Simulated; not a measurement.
# Pd2Pb2CaAu, a composed functional: a self-consistent calculation at fixed positions

Program: an electronic-structure code (development build), plane waves with its own PAW datasets. The cell is a crystal's, with a point defect. It was generated, and needn't be a real material.

## Input

Lengths are in Å, energies in eV and positions fractional. Keys for the starting density, mixing and convergence are left out.

```yaml
crystal:
  lattice:
    - [0.000393, 4.858525, 0.026002]
    - [4.851072, 0.000393, 0.007584]
    - [2.416598, 2.398141, -5.8092]
  atoms:
    - { symbol: Pd, position: [0.736097, 0.27178, 0.496779] }
    - { symbol: Pd, position: [0.279502, 0.774185, 0.515268] }
    - { symbol: Pb, position: [0.343631, 0.375737, 0.218698] }
    - { symbol: Pb, position: [0.59515, 0.641014, 0.758854] }
    - { symbol: Ca, position: [0.983295, 0.984043, 0.037403] }
    - { symbol: Au, position: [0.843867, 0.476991, 0.048898] }
kpoints:
  mp_grid: { grid: [4, 4, 3], shift: [0.5, 0.5, 0.5] }
magnetization:
  spin_polarized: false
scf:
  occupations: { method: fermi_dirac }
  lower_state_search: "off"
hamiltonian:
  pseudopotentials: { kind: paw }
  xc: { exchange: r2scan, correlation: pbesol }
basis:
  ecutwfc: 500
```

## Result

- Free energy: -52859.2742 eV per cell, -8809.8790 eV per atom (its zero depends on the PAW datasets)
- Energy extrapolated to zero smearing: -52859.2315 eV per cell
- Valence electrons: 93
- k-points at the start of the run: 24
- Spin: not polarised

Electrons near each atom are the smooth valence density's integral over a sphere (radii in Å: Pd 1.40, Pb 1.40, Ca 1.40, Au 1.40). The spheres may overlap, only waves up to 11 Å⁻¹ are summed, and the values aren't ionic charges.

| Atom | Electrons |
|---|---|
| Pd 1 | 17.24 |
| Pd 2 | 17.23 |
| Pb 3 | 12.49 |
| Pb 4 | 12.29 |
| Ca 5 | 8.61 |
| Au 6 | 18.49 |

Long-wave Fourier components of the smooth valence density, as its integral over the cell times exp(-iG·r), in electrons:

| h k l | d, Å | Re | Im |
|---|---|---|---|
| 0 0 1 | 5.826 | -5.34 | -5.49 |
| 1 0 0 | 4.501 | -2.56 | 10.8 |
| 0 1 0 | 4.483 | -21.3 | -0.76 |
| 0 1 1 | 4.473 | -26.4 | 1.54 |
| 1 0 1 | 4.467 | 8.98 | 3.77 |
| 1 1 1 | 3.433 | -11.0 | -0.38 |
| 1 -1 0 | 3.433 | -11.6 | -7.94 |
| 1 0 -1 | 3.050 | 19.8 | 14.5 |
| 0 1 -1 | 3.037 | 5.55 | -4.64 |
| 0 1 2 | 3.027 | 4.49 | 3.28 |
| 1 0 2 | 3.018 | 17.6 | 5.46 |
| 1 1 0 | 2.970 | 22.2 | -14.0 |
| 1 -1 -1 | 2.964 | 25.9 | -5.77 |
| 1 -1 1 | 2.950 | 19.2 | -5.44 |

This state isn't known to be the ground state.
